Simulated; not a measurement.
# Er2O2I2, a composed functional +U: a self-consistent calculation at fixed positions

Program: an electronic-structure code (development build), plane waves with its own PAW datasets. The cell is a known structure type with other elements put in, then strained and with its atoms displaced. It was generated, and needn't be a real material.

## Input

Lengths are in Å, energies in eV and positions fractional. Keys for the starting density, mixing and convergence are left out.

```yaml
crystal:
  lattice:
    - [3.832347, -0.070201, -0.013318]
    - [-0.070201, 3.923969, -0.06443]
    - [-0.030212, -0.146154, 9.009606]
  atoms:
    - { symbol: Er, position: [0.9886, 0.505932, 0.146369] }
    - { symbol: Er, position: [0.508895, 0.978435, 0.896789] }
    - { symbol: O, position: [0.986229, 0.946791, 0.999944] }
    - { symbol: O, position: [0.519602, 0.492079, 0.98757] }
    - { symbol: I, position: [0.0043, 0.521477, 0.668058] }
    - { symbol: I, position: [0.470319, 0.977912, 0.318087] }
kpoints:
  mp_grid: { grid: [5, 5, 2], shift: [0.0, 0.0, 0.0] }
magnetization:
  spin_polarized: false
scf:
  occupations: { method: fermi_dirac }
hamiltonian:
  pseudopotentials: { kind: paw }
  xc: { exchange: r2scan, correlation: pbesol }
  hubbard:
    projectors: all-electron-ortho-atomic
    sites: [{ species: Er, l: f, u: 6.37, j: 0.85 }]
basis:
  ecutwfc: 500
```

## Result

- Free energy: -40437.3095 eV per cell, -6739.5516 eV per atom (its zero depends on the PAW datasets)
- Energy extrapolated to zero smearing: -40437.1765 eV per cell
- Valence electrons: 90
- k-points at the start of the run: 26
- Spin: not polarised

Electrons near each atom are the smooth valence density's integral over a sphere (radii in Å: Er 1.40, O 0.95, I 1.40). The spheres may overlap, only waves up to 11 Å⁻¹ are summed, and the values aren't ionic charges.

| Atom | Electrons |
|---|---|
| Er 1 | 19.95 |
| Er 2 | 20.20 |
| O 3 | 5.83 |
| O 4 | 5.80 |
| I 5 | 15.11 |
| I 6 | 15.23 |

Eigenvalues of the Hubbard occupation matrices (for one spin):

- Er 1 4f: 0.02 0.68 1.00 1.00 1.00 1.00 1.00
- Er 2 4f: 0.03 0.54 1.00 1.00 1.00 1.00 1.00

Long-wave Fourier components of the smooth valence density, as the integral over the cell of the density times exp(-iG·r), in electrons:

| h k l | d, Å | Re | Im |
|---|---|---|---|
| 0 0 1 | 9.006 | 26.3 | -4.08 |
| 0 0 2 | 4.503 | -4.48 | -0.61 |
| 0 1 0 | 3.920 | -0.47 | 7.72 |
| 1 0 0 | 3.830 | 0.29 | 0.60 |
| 0 1 -1 | 3.639 | 4.27 | 0.80 |
| 0 1 1 | 3.552 | 2.81 | 3.36 |
| 1 0 -1 | 3.535 | -2.56 | 5.65 |
| 1 0 1 | 3.515 | -5.27 | 1.30 |
| 0 1 -2 | 3.006 | 7.32 | -43.2 |
| 0 0 3 | 3.002 | 10.0 | 11.8 |
| 1 0 -2 | 2.929 | -7.54 | 46.2 |
| 0 1 2 | 2.910 | 4.79 | 42.2 |
| 1 0 2 | 2.906 | -4.92 | -41.4 |
| 1 -1 0 | 2.791 | -37.5 | -2.18 |

This state isn't known to be the ground state. Spin polarisation was switched off, and a magnetic state may lie much lower.
